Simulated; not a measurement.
# O4Zr2, a composed functional: a self-consistent calculation at fixed positions

Program: an electronic-structure code (development build), plane waves with its own PAW datasets. The cell is strained, with displaced atoms. It was generated, and needn't be a real material.

## Input

Lengths are in Å, energies in eV and positions fractional. Keys for the starting density, mixing and convergence are left out.

```yaml
crystal:
  lattice:
    - [3.49789339, 0.05229762, 0.0025506]
    - [0.05229762, 3.45272409, -0.01005603]
    - [0.00367988, -0.01450833, 4.97022244]
  atoms:
    - { symbol: O, position: [0.97410719, 0.50593917, 0.06057509] }
    - { symbol: O, position: [0.98083596, 0.51131598, 0.55125066] }
    - { symbol: O, position: [0.48742377, 0.95940861, 0.44552807] }
    - { symbol: O, position: [0.49579721, 0.97237618, 0.98392344] }
    - { symbol: Zr, position: [0.99153543, 0.04226629, 0.00361419] }
    - { symbol: Zr, position: [0.51100238, 0.50089133, 0.53166151] }
kpoints:
  mp_grid: { grid: [5, 5, 4], shift: [0.0, 0.5, 0.5] }
magnetization:
  spin_polarized: false
scf:
  occupations: { method: fermi_dirac }
  lower_state_search: "off"
hamiltonian:
  pseudopotentials: { kind: paw }
  xc: { exchange: r2scan, correlation: pbesol }
basis:
  ecutwfc: 500
```

## Result

- Free energy: -10680.2304 eV per cell, -1780.0384 eV per atom (its zero depends on the PAW datasets)
- Energy extrapolated to zero smearing: -10680.2304 eV per cell
- Valence electrons: 48
- k-points at the start of the run: 50
- Spin: not polarised

Electrons near each atom are the smooth valence density's integral over a sphere (radii in Å: O 0.95, Zr 1.40). The spheres may overlap, only waves up to 11 Å⁻¹ are summed, and the values aren't ionic charges.

| Atom | Electrons |
|---|---|
| O 1 | 6.26 |
| O 2 | 6.24 |
| O 3 | 6.20 |
| O 4 | 6.17 |
| Zr 5 | 12.81 |
| Zr 6 | 12.86 |

Long-wave Fourier components of the smooth valence density, as its integral over the cell times exp(-iG·r), in electrons:

| h k l | d, Å | Re | Im |
|---|---|---|---|
| 0 0 1 | 4.970 | 0.38 | -0.04 |
| 1 0 0 | 3.497 | -0.09 | 1.73 |
| 0 1 0 | 3.451 | -0.48 | 0.89 |
| 1 0 1 | 2.862 | 10.8 | -0.16 |
| 1 0 -1 | 2.858 | 10.9 | 0.74 |
| 0 1 -1 | 2.843 | 11.1 | 0.03 |
| 0 1 1 | 2.827 | 11.5 | -3.91 |
| 1 1 0 | 2.494 | -6.52 | -4.18 |
| 0 0 2 | 2.485 | 22.7 | -3.97 |
| 1 -1 0 | 2.420 | -6.70 | 0.85 |
| 1 1 -1 | 2.232 | 0.18 | -2.06 |
| 1 1 1 | 2.227 | -0.62 | 1.25 |
| 1 -1 1 | 2.180 | -0.04 | 3.02 |
| 1 -1 -1 | 2.171 | -0.44 | -0.30 |

This state isn't known to be the ground state.
